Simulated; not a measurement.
# H2Rh2O8, PBE: a self-consistent calculation at fixed positions

Program: an electronic-structure code (development build), plane waves with its own PAW datasets. The cell is a known structure type with other elements put in, then strained and with its atoms displaced. It was generated, and needn't be a real material.

## Input

Lengths are in Å, energies in eV and positions fractional. Keys for the starting density, mixing and convergence are left out.

```yaml
crystal:
  lattice:
    - [4.611286, 0.020041, 0.001054]
    - [0.023503, 5.346505, -0.035384]
    - [-0.233964, -0.032904, 4.826274]
  atoms:
    - { symbol: H, position: [0.978384, 0.174061, 0.251895] }
    - { symbol: H, position: [0.991284, 0.813994, 0.755983] }
    - { symbol: Rh, position: [0.454222, 0.69204, 0.23956] }
    - { symbol: Rh, position: [0.478965, 0.28941, 0.757394] }
    - { symbol: O, position: [0.222157, 0.102412, 0.94869] }
    - { symbol: O, position: [0.818958, 0.085326, 0.545818] }
    - { symbol: O, position: [0.773265, 0.894542, 0.070986] }
    - { symbol: O, position: [0.202734, 0.922937, 0.42839] }
    - { symbol: O, position: [0.256469, 0.399159, 0.400217] }
    - { symbol: O, position: [0.75139, 0.351841, 0.092188] }
    - { symbol: O, position: [0.737227, 0.638347, 0.619169] }
    - { symbol: O, position: [0.266926, 0.624486, 0.869583] }
kpoints:
  mp_grid: { grid: [4, 4, 4], shift: [0.5, 0.0, 0.5] }
magnetization:
  spin_polarized: false
scf:
  occupations: { method: fermi_dirac }
  lower_state_search: "off"
hamiltonian:
  pseudopotentials: { kind: paw }
  xc: pbe
basis:
  ecutwfc: 420
```

## Result

- Free energy: -17352.1024 eV per cell, -1446.0085 eV per atom (its zero depends on the PAW datasets)
- Energy extrapolated to zero smearing: -17351.9449 eV per cell
- Valence electrons: 84
- k-points at the start of the run: 32
- Spin: not polarised

Electrons near each atom are the smooth valence density's integral over a sphere (radii in Å: H 0.66, Rh 1.40, O 0.95). The spheres may overlap, only waves up to 11 Å⁻¹ are summed, and the values aren't ionic charges.

| Atom | Electrons |
|---|---|
| H 1 | 0.37 |
| H 2 | 0.36 |
| Rh 3 | 16.31 |
| Rh 4 | 16.32 |
| O 5 | 5.42 |
| O 6 | 5.30 |
| O 7 | 5.32 |
| O 8 | 5.38 |
| O 9 | 5.46 |
| O 10 | 5.40 |
| O 11 | 5.34 |
| O 12 | 5.46 |

Long-wave Fourier components of the smooth valence density, as its integral over the cell times exp(-iG·r), in electrons:

| h k l | d, Å | Re | Im |
|---|---|---|---|
| 0 1 0 | 5.346 | -4.85 | -0.22 |
| 0 0 1 | 4.826 | 1.38 | 0.07 |
| 1 0 0 | 4.606 | -20.5 | -5.61 |
| 0 1 -1 | 3.606 | -17.0 | -0.25 |
| 0 1 1 | 3.559 | 16.0 | -1.40 |
| 1 1 0 | 3.503 | 13.0 | 2.31 |
| 1 -1 0 | 3.475 | 11.0 | 2.77 |
| 1 0 -1 | 3.415 | -1.48 | 1.55 |
| 1 0 1 | 3.255 | -4.04 | -0.35 |
| 1 1 -1 | 2.898 | 17.2 | 4.31 |
| 1 -1 -1 | 2.858 | -21.2 | -4.49 |
| 1 -1 1 | 2.784 | 16.3 | 2.63 |
| 1 1 1 | 2.776 | -16.6 | -5.84 |
| 0 2 0 | 2.673 | -10.2 | -2.30 |

This state isn't known to be the ground state.
